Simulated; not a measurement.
# Th2Mg4, PBE: a self-consistent calculation at fixed positions

Program: an electronic-structure code (development build), plane waves with its own PAW datasets. The cell is strained, with displaced atoms. It was generated, and needn't be a real material.

## Input

Lengths are in Å, energies in eV and positions fractional. Keys for the starting density, mixing and convergence are left out.

```yaml
crystal:
  lattice:
    - [0.057239, 4.350624, 4.291843]
    - [4.421227, 0.061109, 4.287973]
    - [4.43857, 4.364097, 0.043766]
  atoms:
    - { symbol: Th, position: [0.995853, 0.952589, 0.004665] }
    - { symbol: Th, position: [0.31008, 0.231081, 0.226263] }
    - { symbol: Mg, position: [0.597121, 0.649789, 0.611657] }
    - { symbol: Mg, position: [0.11777, 0.626754, 0.609259] }
    - { symbol: Mg, position: [0.59395, 0.647317, 0.128409] }
    - { symbol: Mg, position: [0.558554, 0.154603, 0.60425] }
kpoints:
  mp_grid: { grid: [4, 4, 4], shift: [0.0, 0.5, 0.5] }
magnetization:
  spin_polarized: false
scf:
  occupations: { method: fermi_dirac }
  lower_state_search: "off"
hamiltonian:
  pseudopotentials: { kind: paw }
  xc: pbe
basis:
  ecutwfc: 420
```

## Result

- Free energy: -34161.9435 eV per cell, -5693.6573 eV per atom (its zero depends on the PAW datasets)
- Energy extrapolated to zero smearing: -34161.8448 eV per cell
- Valence electrons: 64
- k-points at the start of the run: 32
- Spin: not polarised

Electrons near each atom are the smooth valence density's integral over a sphere (radii in Å: Th 1.40, Mg 1.40). The spheres may overlap, only waves up to 11 Å⁻¹ are summed, and the values aren't ionic charges.

| Atom | Electrons |
|---|---|
| Th 1 | 8.48 |
| Th 2 | 8.51 |
| Mg 3 | 9.00 |
| Mg 4 | 8.96 |
| Mg 5 | 8.99 |
| Mg 6 | 9.00 |

Long-wave Fourier components of the smooth valence density, as its integral over the cell times exp(-iG·r), in electrons:

| h k l | d, Å | Re | Im |
|---|---|---|---|
| 1 1 1 | 5.063 | -0.89 | -4.30 |
| 0 0 1 | 4.995 | -5.24 | 2.16 |
| 1 0 0 | 4.976 | -11.1 | 0.08 |
| 0 1 0 | 4.969 | -3.14 | 7.51 |
| 0 1 1 | 4.401 | 1.92 | -0.07 |
| 1 0 1 | 4.326 | 3.99 | 2.80 |
| 1 1 0 | 4.268 | -1.70 | 3.62 |
| 1 1 2 | 3.112 | 6.84 | 4.83 |
| 1 2 1 | 3.078 | 7.11 | 1.45 |
| 1 -1 0 | 3.059 | 7.50 | -2.64 |
| 2 1 1 | 3.055 | 5.07 | 2.79 |
| 1 0 -1 | 3.050 | 6.92 | -0.20 |
| 0 1 -1 | 3.022 | 7.41 | 1.70 |
| 1 2 2 | 2.664 | 12.1 | -10.7 |

This state isn't known to be the ground state.
